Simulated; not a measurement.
# P2Zn2K2, r2SCAN: a self-consistent calculation at fixed positions

Program: an electronic-structure code (development build), plane waves with its own PAW datasets. The cell is strained, with displaced atoms. It was generated, and needn't be a real material.

## Input

Lengths are in Å, energies in eV and positions fractional. Keys for the starting density, mixing and convergence are left out.

```yaml
crystal:
  lattice:
    - [1.879064, 3.36641, 0.201602]
    - [-2.126492, 3.509263, 0.035932]
    - [0.410734, 0.340001, 9.710023]
  atoms:
    - { symbol: P, position: [0.294797, 0.358002, 0.255856] }
    - { symbol: P, position: [0.634594, 0.696258, 0.762056] }
    - { symbol: Zn, position: [0.369924, 0.335941, 0.760572] }
    - { symbol: Zn, position: [0.648926, 0.687475, 0.246384] }
    - { symbol: K, position: [0.008176, 0.026226, 0.003031] }
    - { symbol: K, position: [0.930526, 0.019116, 0.511955] }
kpoints:
  mp_grid: { grid: [5, 5, 2], shift: [0.0, 0.0, 0.0] }
magnetization:
  spin_polarized: false
scf:
  occupations: { method: fermi_dirac }
  lower_state_search: "off"
hamiltonian:
  pseudopotentials: { kind: paw }
  xc: r2scan
basis:
  ecutwfc: 500
```

## Result

- Free energy: -11257.4139 eV per cell, -1876.2357 eV per atom (its zero depends on the PAW datasets)
- Energy extrapolated to zero smearing: -11257.4134 eV per cell
- Valence electrons: 52
- k-points at the start of the run: 26
- Spin: not polarised

Electrons near each atom are the smooth valence density's integral over a sphere (radii in Å: P 1.39, Zn 1.40, K 1.40). The spheres may overlap, only waves up to 11 Å⁻¹ are summed, and the values aren't ionic charges.

| Atom | Electrons |
|---|---|
| P 1 | 4.70 |
| P 2 | 4.74 |
| Zn 3 | 11.58 |
| Zn 4 | 11.58 |
| K 5 | 7.92 |
| K 6 | 7.88 |

Long-wave Fourier components of the smooth valence density, as the integral over the cell of the density times exp(-iG·r), in electrons:

| h k l | d, Å | Re | Im |
|---|---|---|---|
| 0 0 1 | 9.665 | 1.23 | 0.42 |
| 0 0 2 | 4.833 | -13.8 | 0.40 |
| 0 1 0 | 3.565 | 0.75 | -0.60 |
| 1 1 0 | 3.424 | 1.21 | 1.34 |
| 0 1 -1 | 3.389 | -12.3 | -0.18 |
| 1 0 0 | 3.337 | -2.93 | 2.24 |
| 1 1 1 | 3.306 | -12.5 | -0.07 |
| 0 1 1 | 3.303 | 11.5 | -0.52 |
| 1 0 1 | 3.266 | 9.40 | -4.01 |
| 0 0 3 | 3.222 | -2.44 | 1.07 |
| 1 1 -1 | 3.155 | 12.2 | -5.15 |
| 1 0 -1 | 3.053 | -9.70 | -1.25 |
| 0 1 -2 | 2.925 | 17.8 | -0.78 |
| 1 0 2 | 2.898 | 22.7 | -0.09 |

This state isn't known to be the ground state.
